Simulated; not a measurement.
# Sc10Hg4, r2SCAN: a self-consistent calculation at fixed positions

Program: an electronic-structure code (development build), plane waves with its own PAW datasets. The cell is disordered. It was generated, and needn't be a real material.

## Input

Lengths are in Å, energies in eV and positions fractional. Keys for the starting density, mixing and convergence are left out.

```yaml
crystal:
  lattice:
    - [7.610093, 0.254503, 0.98546]
    - [-1.609499, 6.752645, 1.2261]
    - [1.364625, -0.94234, 6.66476]
  atoms:
    - { symbol: Sc, position: [0.179083, 0.599119, 0.921776] }
    - { symbol: Sc, position: [0.496425, 0.086992, 0.471579] }
    - { symbol: Sc, position: [0.992823, 0.149408, 0.50896] }
    - { symbol: Sc, position: [0.417701, 0.299896, 0.947413] }
    - { symbol: Hg, position: [0.603933, 0.728112, 0.05637] }
    - { symbol: Hg, position: [0.882379, 0.796696, 0.204901] }
    - { symbol: Hg, position: [0.631146, 0.008011, 0.796296] }
    - { symbol: Hg, position: [0.850669, 0.42805, 0.34991] }
    - { symbol: Sc, position: [0.256679, 0.928369, 0.202174] }
    - { symbol: Sc, position: [0.515192, 0.547358, 0.558226] }
    - { symbol: Sc, position: [0.849714, 0.274399, 0.970106] }
    - { symbol: Sc, position: [0.129417, 0.000408, 0.834192] }
    - { symbol: Sc, position: [0.247082, 0.520086, 0.322534] }
    - { symbol: Sc, position: [0.866347, 0.72848, 0.650292] }
kpoints:
  mp_grid: { grid: [3, 3, 3], shift: [0.0, 0.5, 0.5] }
magnetization:
  spin_polarized: false
scf:
  occupations: { method: fermi_dirac, width: 0.0383 }
  lower_state_search: "off"
hamiltonian:
  pseudopotentials: { kind: paw }
  xc: r2scan
basis:
  ecutwfc: 500
```

## Result

- Free energy: -76713.4477 eV per cell, -5479.5320 eV per atom (its zero depends on the PAW datasets)
- Energy extrapolated to zero smearing: -76713.4015 eV per cell
- Valence electrons: 190
- k-points at the start of the run: 14
- Spin: not polarised

Electrons near each atom are the smooth valence density's integral over a sphere (radii in Å: Sc 1.40, Hg 1.40). The spheres may overlap, only waves up to 11 Å⁻¹ are summed, and the values aren't ionic charges.

| Atom | Electrons |
|---|---|
| Sc 1 | 9.49 |
| Sc 2 | 9.30 |
| Sc 3 | 9.49 |
| Sc 4 | 9.49 |
| Hg 5 | 18.78 |
| Hg 6 | 18.81 |
| Hg 7 | 18.88 |
| Hg 8 | 18.85 |
| Sc 9 | 9.53 |
| Sc 10 | 9.46 |
| Sc 11 | 9.40 |
| Sc 12 | 9.54 |
| Sc 13 | 9.50 |
| Sc 14 | 9.46 |

Long-wave Fourier components of the smooth valence density, as its integral over the cell times exp(-iG·r), in electrons:

| h k l | d, Å | Re | Im |
|---|---|---|---|
| 1 0 0 | 7.165 | 2.13 | 27.6 |
| 0 1 0 | 6.935 | 4.51 | 18.4 |
| 0 0 1 | 6.506 | 13.3 | -10.8 |
| 1 0 1 | 5.836 | -8.96 | -20.4 |
| 1 -1 0 | 5.499 | 3.08 | 1.63 |
| 0 1 1 | 4.867 | 23.3 | 39.3 |
| 1 -1 1 | 4.706 | -7.24 | 7.87 |
| 0 1 -1 | 4.631 | -4.86 | -5.58 |
| 1 1 0 | 4.590 | -13.7 | 1.23 |
| 1 1 1 | 4.258 | -19.7 | 9.13 |
| 1 0 -1 | 4.194 | -10.2 | 13.5 |
| 1 -1 -1 | 3.828 | 17.2 | 9.42 |
| 2 0 1 | 3.675 | 18.3 | -8.27 |
| 2 0 0 | 3.582 | 2.25 | 7.00 |

This state isn't known to be the ground state.
